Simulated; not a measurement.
# As10La4, r2SCAN: a self-consistent calculation at fixed positions

Program: an electronic-structure code (development build), plane waves with its own PAW datasets. The cell is a known structure type with other elements put in, then strained and with its atoms displaced. It was generated, and needn't be a real material.

## Input

Lengths are in Å, energies in eV and positions fractional. Keys for the starting density, mixing and convergence are left out.

```yaml
crystal:
  lattice:
    - [7.306403, 0.004622, -0.059114]
    - [0.002489, 3.94053, -0.000253]
    - [-0.447546, -0.00102, 12.384364]
  atoms:
    - { symbol: As, position: [0.397205, 0.303961, 0.900999] }
    - { symbol: As, position: [0.647765, 0.739389, 0.11852] }
    - { symbol: As, position: [0.865972, 0.285891, 0.912664] }
    - { symbol: As, position: [0.178816, 0.751856, 0.093356] }
    - { symbol: La, position: [0.922872, 0.247961, 0.179395] }
    - { symbol: La, position: [0.081095, 0.782626, 0.823634] }
    - { symbol: La, position: [0.427125, 0.191865, 0.670494] }
    - { symbol: La, position: [0.577366, 0.772906, 0.323534] }
    - { symbol: As, position: [0.346421, 0.284622, 0.2668] }
    - { symbol: As, position: [0.684628, 0.775531, 0.719446] }
    - { symbol: As, position: [0.020189, 0.250686, 0.688488] }
    - { symbol: As, position: [0.960765, 0.748931, 0.328783] }
    - { symbol: As, position: [0.691761, 0.173012, 0.48926] }
    - { symbol: As, position: [0.321408, 0.696043, 0.52333] }
kpoints:
  mp_grid: { grid: [3, 5, 2], shift: [0.0, 0.0, 0.5] }
magnetization:
  spin_polarized: false
scf:
  occupations: { method: gaussian, width: 0.0828 }
  lower_state_search: "off"
hamiltonian:
  pseudopotentials: { kind: paw }
  xc: r2scan
basis:
  ecutwfc: 500
```

## Result

- Free energy: -73701.1511 eV per cell, -5264.3679 eV per atom (its zero depends on the PAW datasets)
- Energy extrapolated to zero smearing: -73701.1312 eV per cell
- Valence electrons: 194
- k-points at the start of the run: 15
- Spin: not polarised

Electrons near each atom are the smooth valence density's integral over a sphere (radii in Å: As 1.40, La 1.40). The spheres may overlap, only waves up to 11 Å⁻¹ are summed, and the values aren't ionic charges.

| Atom | Electrons |
|---|---|
| As 1 | 13.77 |
| As 2 | 14.02 |
| As 3 | 13.89 |
| As 4 | 13.76 |
| La 5 | 8.47 |
| La 6 | 8.57 |
| La 7 | 8.54 |
| La 8 | 8.64 |
| As 9 | 14.01 |
| As 10 | 13.97 |
| As 11 | 14.14 |
| As 12 | 14.06 |
| As 13 | 13.87 |
| As 14 | 13.93 |

Long-wave Fourier components of the smooth valence density, as its integral over the cell times exp(-iG·r), in electrons:

| h k l | d, Å | Re | Im |
|---|---|---|---|
| 0 0 1 | 12.380 | 0.92 | -0.49 |
| 1 0 0 | 7.300 | -1.57 | 4.06 |
| 1 0 -1 | 6.413 | 14.4 | -6.19 |
| 0 0 2 | 6.190 | -19.6 | -3.66 |
| 1 0 1 | 6.170 | 10.3 | 0.36 |
| 1 0 -2 | 4.828 | -8.62 | -6.21 |
| 1 0 2 | 4.621 | -15.5 | 1.37 |
| 0 0 3 | 4.127 | -3.31 | 3.59 |
| 0 1 0 | 3.941 | -2.14 | 1.99 |
| 0 1 -1 | 3.755 | -30.1 | -5.18 |
| 0 1 1 | 3.755 | 14.0 | -0.72 |
| 1 0 -3 | 3.662 | -5.15 | 9.03 |
| 2 0 0 | 3.650 | -2.13 | 8.15 |
| 2 0 -1 | 3.543 | 1.04 | -3.77 |

This state isn't known to be the ground state.
